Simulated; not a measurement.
# ReBa2O6Ca, r2SCAN: a self-consistent calculation at fixed positions

Program: an electronic-structure code (development build), plane waves with its own PAW datasets. The cell is a slab in vacuum. It was generated, and needn't be a real material.

## Input

Lengths are in Å, energies in eV and positions fractional. Keys for the starting density, mixing and convergence are left out.

```yaml
crystal:
  lattice:
    - [5.826487, 0.0, 0.0]
    - [2.932429, -5.057326, 0.0]
    - [0.0, 0.0, 16.409091]
  atoms:
    - { symbol: Re, position: [0.699799, 0.716918, 0.256998] }
    - { symbol: Ba, position: [0.707763, 0.715419, 0.036576] }
    - { symbol: Ba, position: [0.030543, 0.027518, 0.190469] }
    - { symbol: O, position: [0.211384, 0.176478, 0.024351] }
    - { symbol: O, position: [0.991031, 0.537142, 0.19147] }
    - { symbol: O, position: [0.499175, 0.567324, 0.198468] }
    - { symbol: O, position: [0.739, 0.209277, 0.039481] }
    - { symbol: O, position: [0.179303, 0.743658, 0.036239] }
    - { symbol: O, position: [0.526484, 0.997405, 0.194607] }
    - { symbol: Ca, position: [0.362843, 0.382434, 0.114047] }
kpoints:
  mp_grid: { grid: [4, 4, 1], shift: [0.5, 0.0, 0.0] }
magnetization:
  spin_polarized: false
scf:
  occupations: { method: gaussian, width: 0.1422 }
  lower_state_search: "off"
hamiltonian:
  pseudopotentials: { kind: paw }
  xc: r2scan
basis:
  ecutwfc: 500
```

## Result

- Free energy: -28039.4352 eV per cell, -2803.9435 eV per atom (its zero depends on the PAW datasets)
- Energy extrapolated to zero smearing: -28039.3533 eV per cell
- Valence electrons: 81
- k-points at the start of the run: 8
- Spin: not polarised

Electrons near each atom are the smooth valence density's integral over a sphere (radii in Å: Re 1.40, Ba 1.40, O 0.95, Ca 1.40). The spheres may overlap, only waves up to 11 Å⁻¹ are summed, and the values aren't ionic charges.

| Atom | Electrons |
|---|---|
| Re 1 | 14.26 |
| Ba 2 | 7.31 |
| Ba 3 | 7.35 |
| O 4 | 5.37 |
| O 5 | 5.73 |
| O 6 | 5.64 |
| O 7 | 5.42 |
| O 8 | 5.42 |
| O 9 | 5.78 |
| Ca 10 | 8.84 |

Long-wave Fourier components of the smooth valence density, as the integral over the cell of the density times exp(-iG·r), in electrons:

| h k l | d, Å | Re | Im |
|---|---|---|---|
| 0 0 1 | 16.409 | 43.2 | -52.4 |
| 0 0 2 | 8.204 | -7.99 | -35.4 |
| 0 0 3 | 5.470 | -4.50 | 2.25 |
| 0 1 0 | 5.057 | -4.48 | 10.2 |
| 1 1 0 | 5.057 | -9.75 | -2.85 |
| 1 0 0 | 5.040 | -6.25 | 6.40 |
| 0 1 1 | 4.833 | 9.64 | 2.19 |
| 0 1 -1 | 4.833 | -12.1 | -7.20 |
| 1 1 1 | 4.833 | -2.51 | 12.5 |
| 1 1 -1 | 4.833 | 4.07 | -6.59 |
| 1 0 1 | 4.818 | 6.70 | 2.17 |
| 1 0 -1 | 4.818 | -9.13 | -10.2 |
| 0 1 2 | 4.305 | 0.07 | -8.93 |
| 0 1 -2 | 4.305 | 6.68 | -16.2 |

This state isn't known to be the ground state.
